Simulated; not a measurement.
# Pb2Ni2O8, r2SCAN: a self-consistent calculation at fixed positions

Program: an electronic-structure code (development build), plane waves with its own PAW datasets. The cell is a known structure type with other elements put in, at an estimated volume. It was generated, and needn't be a real material.

## Input

Lengths are in Å, energies in eV and positions fractional. Keys for the starting density, mixing and convergence are left out.

```yaml
crystal:
  lattice:
    - [4.82822698, 0.0, 0.0]
    - [0.0, 5.59127926, 0.0]
    - [-0.33281425, 0.0, 5.01076557]
  atoms:
    - { symbol: Pb, position: [0.5, 0.711, 0.25] }
    - { symbol: Pb, position: [0.5, 0.289, 0.75] }
    - { symbol: Ni, position: [0.0, 0.159, 0.25] }
    - { symbol: Ni, position: [0.0, 0.841, 0.75] }
    - { symbol: O, position: [0.214, 0.861, 0.492] }
    - { symbol: O, position: [0.786, 0.861, 0.008] }
    - { symbol: O, position: [0.786, 0.139, 0.508] }
    - { symbol: O, position: [0.214, 0.139, 0.992] }
    - { symbol: O, position: [0.242, 0.407, 0.399] }
    - { symbol: O, position: [0.758, 0.407, 0.101] }
    - { symbol: O, position: [0.758, 0.593, 0.601] }
    - { symbol: O, position: [0.242, 0.593, 0.899] }
kpoints:
  mp_grid: { grid: [4, 3, 4], shift: [0.0, 0.5, 0.5] }
magnetization:
  spin_polarized: false
scf:
  occupations: { method: fermi_dirac }
  lower_state_search: "off"
hamiltonian:
  pseudopotentials: { kind: paw }
  xc: r2scan
basis:
  ecutwfc: 500
```

## Result

- Free energy: -40066.2375 eV per cell, -3338.8531 eV per atom (its zero depends on the PAW datasets)
- Energy extrapolated to zero smearing: -40066.1793 eV per cell
- Valence electrons: 112
- k-points at the start of the run: 16
- Spin: not polarised

Electrons near each atom are the smooth valence density's integral over a sphere (radii in Å: Pb 1.40, Ni 1.38, O 0.95). The spheres may overlap, only waves up to 11 Å⁻¹ are summed, and the values aren't ionic charges.

| Atom | Electrons |
|---|---|
| Pb 1 | 12.12 |
| Pb 2 | 12.12 |
| Ni 3 | 18.87 |
| Ni 4 | 18.87 |
| O 5 | 5.72 |
| O 6 | 5.72 |
| O 7 | 5.72 |
| O 8 | 5.72 |
| O 9 | 5.58 |
| O 10 | 5.58 |
| O 11 | 5.58 |
| O 12 | 5.58 |

Long-wave Fourier components of the smooth valence density, as its integral over the cell times exp(-iG·r), in electrons:

| h k l | d, Å | Re | Im |
|---|---|---|---|
| 0 1 0 | 5.591 | 7.72 | 0.00 |
| 1 0 0 | 4.818 | 16.5 | 0.00 |
| 0 1 1 | 3.732 | -13.0 | 0.00 |
| 0 1 -1 | 3.732 | 13.0 | 0.00 |
| 1 1 0 | 3.650 | 21.8 | 0.00 |
| 1 -1 0 | 3.650 | 21.8 | 0.00 |
| 1 1 -1 | 3.023 | 31.6 | 0.00 |
| 1 -1 -1 | 3.023 | -31.6 | 0.00 |
| 1 1 1 | 2.882 | -41.1 | 0.00 |
| 1 -1 1 | 2.882 | 41.1 | 0.00 |
| 0 2 0 | 2.796 | -19.2 | 0.00 |
| 0 0 2 | 2.505 | -16.3 | 0.00 |
| 0 2 1 | 2.441 | -18.4 | 0.00 |
| 0 2 -1 | 2.441 | 18.4 | 0.00 |

This state isn't known to be the ground state.
